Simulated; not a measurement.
# O6Tl6Lu2C2, r2SCAN: a self-consistent calculation at fixed positions

Program: an electronic-structure code (development build), plane waves with its own PAW datasets. The cell is a known structure type with other elements put in, then strained and with its atoms displaced. It was generated, and needn't be a real material.

## Input

Lengths are in Å, energies in eV and positions fractional. Keys for the starting density, mixing and convergence are left out.

```yaml
crystal:
  lattice:
    - [4.229291, 6.844115, -0.160865]
    - [-3.532298, 6.498424, -0.06417]
    - [-0.078141, -0.105827, 6.265277]
  atoms:
    - { symbol: O, position: [0.676769, 0.50661, 0.247152] }
    - { symbol: O, position: [0.321845, 0.496607, 0.744472] }
    - { symbol: O, position: [0.810537, 0.176102, 0.251421] }
    - { symbol: O, position: [0.186594, 0.826399, 0.750907] }
    - { symbol: O, position: [0.012937, 0.304316, 0.248497] }
    - { symbol: O, position: [0.983356, 0.696085, 0.754138] }
    - { symbol: Tl, position: [0.251091, 0.910808, 0.252632] }
    - { symbol: Tl, position: [0.748007, 0.097908, 0.752455] }
    - { symbol: Tl, position: [0.840823, 0.744047, 0.247245] }
    - { symbol: Tl, position: [0.155378, 0.256855, 0.752592] }
    - { symbol: Lu, position: [0.503858, 0.998862, 0.999812] }
    - { symbol: Lu, position: [0.503222, 0.998936, 0.494423] }
    - { symbol: C, position: [0.830943, 0.333197, 0.247763] }
    - { symbol: C, position: [0.169402, 0.671475, 0.748798] }
    - { symbol: Tl, position: [0.409997, 0.343507, 0.24926] }
    - { symbol: Tl, position: [0.591522, 0.657207, 0.752065] }
kpoints:
  mp_grid: { grid: [3, 3, 3], shift: [0.5, 0.0, 0.5] }
magnetization:
  spin_polarized: false
scf:
  occupations: { method: fermi_dirac, width: 0.0242 }
  lower_state_search: "off"
hamiltonian:
  pseudopotentials: { kind: paw }
  xc: r2scan
basis:
  ecutwfc: 500
```

## Result

- Free energy: -102144.3105 eV per cell, -6384.0194 eV per atom (its zero depends on the PAW datasets)
- Energy extrapolated to zero smearing: -102144.3055 eV per cell
- Valence electrons: 172
- k-points at the start of the run: 14
- Spin: not polarised

Electrons near each atom are the smooth valence density's integral over a sphere (radii in Å: O 0.95, Tl 1.40, Lu 1.40, C 1.06). The spheres may overlap, only waves up to 11 Å⁻¹ are summed, and the values aren't ionic charges.

| Atom | Electrons |
|---|---|
| O 1 | 5.95 |
| O 2 | 5.95 |
| O 3 | 5.98 |
| O 4 | 6.03 |
| O 5 | 5.80 |
| O 6 | 5.74 |
| Tl 7 | 11.26 |
| Tl 8 | 11.25 |
| Tl 9 | 11.25 |
| Tl 10 | 11.22 |
| Lu 11 | 23.18 |
| Lu 12 | 23.17 |
| C 13 | 5.89 |
| C 14 | 5.90 |
| Tl 15 | 11.32 |
| Tl 16 | 11.31 |

Long-wave Fourier components of the smooth valence density, as its integral over the cell times exp(-iG·r), in electrons:

| h k l | d, Å | Re | Im |
|---|---|---|---|
| 1 0 0 | 6.981 | -38.5 | 1.40 |
| 1 1 0 | 6.647 | -37.1 | 0.11 |
| 0 1 0 | 6.421 | 37.2 | -0.03 |
| 0 0 1 | 6.261 | 0.68 | -0.76 |
| 1 0 -1 | 4.750 | -9.76 | -0.33 |
| 1 1 -1 | 4.632 | 9.96 | -1.07 |
| 1 0 1 | 4.577 | 10.3 | 1.71 |
| 0 1 1 | 4.490 | -10.7 | -0.84 |
| 1 1 1 | 4.486 | -10.9 | 1.09 |
| 0 1 -1 | 4.476 | 10.5 | 0.89 |
| 2 1 0 | 4.014 | 27.9 | -1.76 |
| 1 -1 0 | 3.866 | -28.5 | 0.87 |
| 1 2 0 | 3.695 | -28.0 | -0.55 |
| 2 0 0 | 3.490 | 15.9 | -1.90 |

This state isn't known to be the ground state.
